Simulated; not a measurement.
# Cd2Ge2S8Li4, a composed functional: a self-consistent calculation at fixed positions

Program: an electronic-structure code (development build), plane waves with its own PAW datasets. The cell is a crystal's, with a point defect. It was generated, and needn't be a real material. It carries a charge of +1 e.

## Input

Lengths are in Å, energies in eV and positions fractional. Keys for the starting density, mixing and convergence are left out.

```yaml
crystal:
  lattice:
    - [7.810165, -0.022782, 0.002474]
    - [-0.020169, 6.801091, -0.06411]
    - [0.002036, -0.059608, 6.383781]
  atoms:
    - { symbol: Cd, position: [0.014005, 0.851106, 0.402464] }
    - { symbol: Cd, position: [0.494351, 0.158469, 0.877004] }
    - { symbol: Ge, position: [0.481431, 0.828605, 0.357343] }
    - { symbol: S, position: [0.989351, 0.172035, 0.854642] }
    - { symbol: Li, position: [0.788931, 0.642445, 0.840678] }
    - { symbol: Li, position: [0.744093, 0.349657, 0.347289] }
    - { symbol: Li, position: [0.259944, 0.655263, 0.916394] }
    - { symbol: Li, position: [0.284526, 0.336237, 0.383499] }
    - { symbol: S, position: [0.012948, 0.838785, 0.756813] }
    - { symbol: S, position: [0.493001, 0.109477, 0.23268] }
    - { symbol: S, position: [0.746875, 0.621954, 0.268398] }
    - { symbol: S, position: [0.769012, 0.332768, 0.694684] }
    - { symbol: S, position: [0.259607, 0.678857, 0.262501] }
    - { symbol: Ge, position: [0.253931, 0.355951, 0.781596] }
    - { symbol: S, position: [0.495159, 0.825644, 0.733689] }
    - { symbol: S, position: [0.04167, 0.223076, 0.230663] }
kpoints:
  mp_grid: { grid: [3, 3, 3], shift: [0.5, 0.0, 0.0] }
magnetization:
  spin_polarized: false
scf:
  occupations: { method: fermi_dirac, width: 0.0168 }
  lower_state_search: "off"
hamiltonian:
  pseudopotentials: { kind: paw }
  xc: { exchange: { slater: 0.37, rpw86: 0.63 }, correlation: pbe }
total_charge: 1
basis:
  ecutwfc: 420
```

## Result

- Free energy: -32937.3303 eV per cell, -2058.5831 eV per atom (its zero depends on the PAW datasets)
- Energy extrapolated to zero smearing: -32937.3277 eV per cell
- Valence electrons: 127
- k-points at the start of the run: 14
- Spin: not polarised

Electrons near each atom are the smooth valence density's integral over a sphere (radii in Å: Cd 1.40, Ge 1.40, S 1.32, Li 1.40). The spheres may overlap, only waves up to 11 Å⁻¹ are summed, and the values aren't ionic charges.

| Atom | Electrons |
|---|---|
| Cd 1 | 18.83 |
| Cd 2 | 18.97 |
| Ge 3 | 13.30 |
| S 4 | 5.11 |
| Li 5 | 2.86 |
| Li 6 | 3.45 |
| Li 7 | 3.16 |
| Li 8 | 2.93 |
| S 9 | 5.31 |
| S 10 | 5.54 |
| S 11 | 5.22 |
| S 12 | 5.19 |
| S 13 | 5.52 |
| Ge 14 | 12.78 |
| S 15 | 5.25 |
| S 16 | 5.10 |

Long-wave Fourier components of the smooth valence density, as the integral over the cell of the density times exp(-iG·r), in electrons:

| h k l | d, Å | Re | Im |
|---|---|---|---|
| 1 0 0 | 7.810 | -8.24 | -13.3 |
| 0 1 0 | 6.800 | 16.7 | 0.43 |
| 0 0 1 | 6.383 | -5.83 | 2.94 |
| 1 -1 0 | 5.144 | -2.02 | -11.3 |
| 1 1 0 | 5.114 | -8.27 | 13.5 |
| 1 0 1 | 4.944 | -10.3 | -10.4 |
| 1 0 -1 | 4.941 | -19.5 | 4.66 |
| 0 1 -1 | 4.698 | -31.7 | -20.6 |
| 0 1 1 | 4.611 | 23.7 | -32.4 |
| 1 -1 1 | 4.034 | -4.52 | 2.92 |
| 1 1 -1 | 4.018 | 1.49 | 18.0 |
| 1 -1 -1 | 3.977 | -7.09 | -3.37 |
| 1 1 1 | 3.964 | -28.1 | -4.41 |
| 2 0 0 | 3.905 | 28.7 | 3.17 |

This state isn't known to be the ground state.
